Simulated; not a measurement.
# NdPb2Rh2, a composed functional: a self-consistent calculation at fixed positions

Program: an electronic-structure code (development build), plane waves with its own PAW datasets. The cell is a known structure type with other elements put in, at an estimated volume. It was generated, and needn't be a real material.

## Input

Lengths are in Å, energies in eV and positions fractional. Keys for the starting density, mixing and convergence are left out.

```yaml
crystal:
  lattice:
    - [0.0, 4.54652958, 0.0]
    - [4.54652958, 0.0, 0.0]
    - [2.27326479, 2.27326479, -5.64824547]
  atoms:
    - { symbol: Nd, position: [0.0, 0.0, 0.0] }
    - { symbol: Pb, position: [0.373, 0.373, 0.254] }
    - { symbol: Pb, position: [0.627, 0.627, 0.746] }
    - { symbol: Rh, position: [0.75, 0.25, 0.5] }
    - { symbol: Rh, position: [0.25, 0.75, 0.5] }
kpoints:
  mp_grid: { grid: [4, 4, 3], shift: [0.0, 0.0, 0.5] }
magnetization:
  spin_polarized: false
scf:
  occupations: { method: fermi_dirac }
  lower_state_search: "off"
hamiltonian:
  pseudopotentials: { kind: paw }
  xc: { exchange: { rpbe: 0.34, slater: 0.66 }, correlation: pbe }
basis:
  ecutwfc: 420
```

## Result

- Free energy: -43039.6666 eV per cell, -8607.9333 eV per atom (its zero depends on the PAW datasets)
- Energy extrapolated to zero smearing: -43039.2839 eV per cell
- Valence electrons: 76
- k-points at the start of the run: 17
- Spin: not polarised

Electrons near each atom are the smooth valence density's integral over a sphere (radii in Å: Nd 1.40, Pb 1.40, Rh 1.40). The spheres may overlap, only waves up to 11 Å⁻¹ are summed, and the values aren't ionic charges.

| Atom | Electrons |
|---|---|
| Nd 1 | 11.39 |
| Pb 2 | 12.30 |
| Pb 3 | 12.30 |
| Rh 4 | 16.19 |
| Rh 5 | 16.19 |

Long-wave Fourier components of the smooth valence density, as its integral over the cell times exp(-iG·r), in electrons:

| h k l | d, Å | Re | Im |
|---|---|---|---|
| 0 0 1 | 5.648 | -19.4 | 0.00 |
| 0 1 0 | 4.218 | -4.72 | 0.00 |
| 0 1 1 | 4.218 | -4.72 | 0.00 |
| 1 0 0 | 4.218 | -4.72 | 0.00 |
| 1 0 1 | 4.218 | -4.72 | 0.00 |
| 1 1 1 | 3.215 | 0.40 | 0.00 |
| 1 -1 0 | 3.215 | 0.40 | 0.00 |
| 0 1 2 | 2.900 | 16.7 | 0.00 |
| 0 1 -1 | 2.900 | 16.7 | 0.00 |
| 1 0 2 | 2.900 | 16.7 | 0.00 |
| 1 0 -1 | 2.900 | 16.7 | 0.00 |
| 0 0 2 | 2.824 | 12.1 | 0.00 |
| 1 1 0 | 2.794 | 25.6 | 0.00 |
| 1 1 2 | 2.794 | 25.6 | 0.00 |

This state isn't known to be the ground state.
